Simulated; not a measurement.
# ClO4GeLi, r2SCAN: a self-consistent calculation at fixed positions

Program: an electronic-structure code (development build), plane waves with its own PAW datasets. The cell is a known structure type with other elements put in, at an estimated volume, with no exact symmetry. It was generated, and needn't be a real material.

## Input

Lengths are in Å, energies in eV and positions fractional. Keys for the starting density, mixing and convergence are left out.

```yaml
crystal:
  lattice:
    - [0.03729601, 4.73695424, 0.07226771]
    - [4.76610265, 0.03729601, -0.01431378]
    - [2.4126711, 2.33173195, -3.57482066]
  atoms:
    - { symbol: Cl, position: [0.726878, 0.268995, 0.480624] }
    - { symbol: O, position: [0.490656, 0.353853, 0.665771] }
    - { symbol: O, position: [0.691525, 0.196015, 0.251479] }
    - { symbol: O, position: [0.792736, 0.900833, 0.770904] }
    - { symbol: O, position: [0.053812, 0.566048, 0.21649] }
    - { symbol: Ge, position: [0.98312, 0.001711, 0.984753] }
    - { symbol: Li, position: [0.504686, 0.501725, 0.994468] }
kpoints:
  mp_grid: { grid: [5, 5, 5], shift: [0.5, 0.0, 0.0] }
magnetization:
  spin_polarized: false
scf:
  occupations: { method: methfessel_paxton, width: 0.0318 }
  lower_state_search: "off"
hamiltonian:
  pseudopotentials: { kind: paw }
  xc: r2scan
basis:
  ecutwfc: 500
```

## Result

- Free energy: -7850.3798 eV per cell, -1121.4828 eV per atom (its zero depends on the PAW datasets)
- Energy extrapolated to zero smearing: -7850.3798 eV per cell
- Valence electrons: 48
- k-points at the start of the run: 63
- Spin: not polarised

Electrons near each atom are the smooth valence density's integral over a sphere (radii in Å: Cl 1.28, O 0.95, Ge 1.40, Li 1.40). The spheres may overlap, only waves up to 11 Å⁻¹ are summed, and the values aren't ionic charges.

| Atom | Electrons |
|---|---|
| Cl 1 | 10.72 |
| O 2 | 6.36 |
| O 3 | 6.16 |
| O 4 | 5.83 |
| O 5 | 5.93 |
| Ge 6 | 13.49 |
| Li 7 | 3.77 |

Long-wave Fourier components of the smooth valence density, as its integral over the cell times exp(-iG·r), in electrons:

| h k l | d, Å | Re | Im |
|---|---|---|---|
| 1 0 0 | 4.014 | 7.65 | 13.2 |
| 0 1 1 | 3.987 | 7.57 | 12.5 |
| 0 1 0 | 3.963 | 6.47 | -8.04 |
| 1 0 1 | 3.902 | 11.6 | -7.27 |
| 0 0 1 | 3.603 | 7.82 | 0.21 |
| 1 1 1 | 3.386 | 4.40 | 0.89 |
| 1 -1 0 | 3.333 | 5.97 | -0.71 |
| 1 1 0 | 2.489 | 13.5 | 12.8 |
| 1 -1 -1 | 2.479 | 11.4 | -10.8 |
| 1 1 2 | 2.446 | 14.8 | -8.14 |
| 1 -1 1 | 2.415 | 10.1 | 16.8 |
| 0 2 1 | 2.383 | 1.70 | -0.84 |
| 2 0 1 | 2.367 | 2.90 | 2.61 |
| 1 0 -1 | 2.169 | 9.84 | 2.61 |

This state isn't known to be the ground state.
